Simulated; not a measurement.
# In4Sn4Br4, PBE: a self-consistent calculation at fixed positions

Program: an electronic-structure code (development build), plane waves with its own PAW datasets. The cell is a known structure type with other elements put in, then strained and with its atoms displaced. It was generated, and needn't be a real material.

## Input

Lengths are in Å, energies in eV and positions fractional. Keys for the starting density, mixing and convergence are left out.

```yaml
crystal:
  lattice:
    - [7.060477, 0.002901, -0.004079]
    - [0.00299, 7.27846, -0.002747]
    - [3.342111, -0.001305, 7.089453]
  atoms:
    - { symbol: In, position: [0.785776, 0.110466, 0.445098] }
    - { symbol: In, position: [0.726015, 0.628042, 0.04746] }
    - { symbol: In, position: [0.214113, 0.874343, 0.576433] }
    - { symbol: In, position: [0.28865, 0.403845, 0.955225] }
    - { symbol: Sn, position: [0.856116, 0.304375, 0.132548] }
    - { symbol: Sn, position: [0.662185, 0.790516, 0.357874] }
    - { symbol: Sn, position: [0.158225, 0.711847, 0.888821] }
    - { symbol: Sn, position: [0.380041, 0.184339, 0.592339] }
    - { symbol: Br, position: [0.771859, 0.094344, 0.924692] }
    - { symbol: Br, position: [0.720904, 0.616367, 0.602006] }
    - { symbol: Br, position: [0.257855, 0.935882, 0.100016] }
    - { symbol: Br, position: [0.23368, 0.407841, 0.407937] }
kpoints:
  mp_grid: { grid: [3, 3, 3], shift: [0.0, 0.5, 0.5] }
magnetization:
  spin_polarized: false
scf:
  occupations: { method: fermi_dirac }
  lower_state_search: "off"
hamiltonian:
  pseudopotentials: { kind: paw }
  xc: pbe
basis:
  ecutwfc: 420
```

## Result

- Free energy: -57618.7049 eV per cell, -4801.5587 eV per atom (its zero depends on the PAW datasets)
- Energy extrapolated to zero smearing: -57618.5971 eV per cell
- Valence electrons: 136
- k-points at the start of the run: 14
- Spin: not polarised

Electrons near each atom are the smooth valence density's integral over a sphere (radii in Å: In 1.40, Sn 1.40, Br 1.40). The spheres may overlap, only waves up to 11 Å⁻¹ are summed, and the values aren't ionic charges.

| Atom | Electrons |
|---|---|
| In 1 | 11.58 |
| In 2 | 11.57 |
| In 3 | 11.58 |
| In 4 | 11.47 |
| Sn 5 | 12.37 |
| Sn 6 | 12.42 |
| Sn 7 | 12.41 |
| Sn 8 | 12.33 |
| Br 9 | 6.09 |
| Br 10 | 6.11 |
| Br 11 | 6.05 |
| Br 12 | 6.03 |

Long-wave Fourier components of the smooth valence density, as its integral over the cell times exp(-iG·r), in electrons:

| h k l | d, Å | Re | Im |
|---|---|---|---|
| 0 1 0 | 7.279 | 1.52 | 3.32 |
| 0 0 1 | 7.091 | 1.07 | -3.34 |
| 1 0 0 | 6.388 | -0.41 | 1.48 |
| 1 0 1 | 6.252 | 41.9 | -2.20 |
| 0 1 -1 | 5.081 | -21.3 | 1.97 |
| 0 1 1 | 5.077 | -28.6 | 3.90 |
| 1 1 0 | 4.804 | -0.93 | 0.67 |
| 1 -1 0 | 4.799 | -1.73 | 0.16 |
| 1 1 1 | 4.743 | -8.04 | 4.16 |
| 1 -1 1 | 4.742 | 12.7 | -0.56 |
| 1 0 -1 | 3.978 | -13.7 | 0.60 |
| 1 0 2 | 3.880 | -2.68 | -2.51 |
| 0 2 0 | 3.639 | -19.9 | -2.28 |
| 0 0 2 | 3.546 | 34.2 | -2.04 |

This state isn't known to be the ground state.
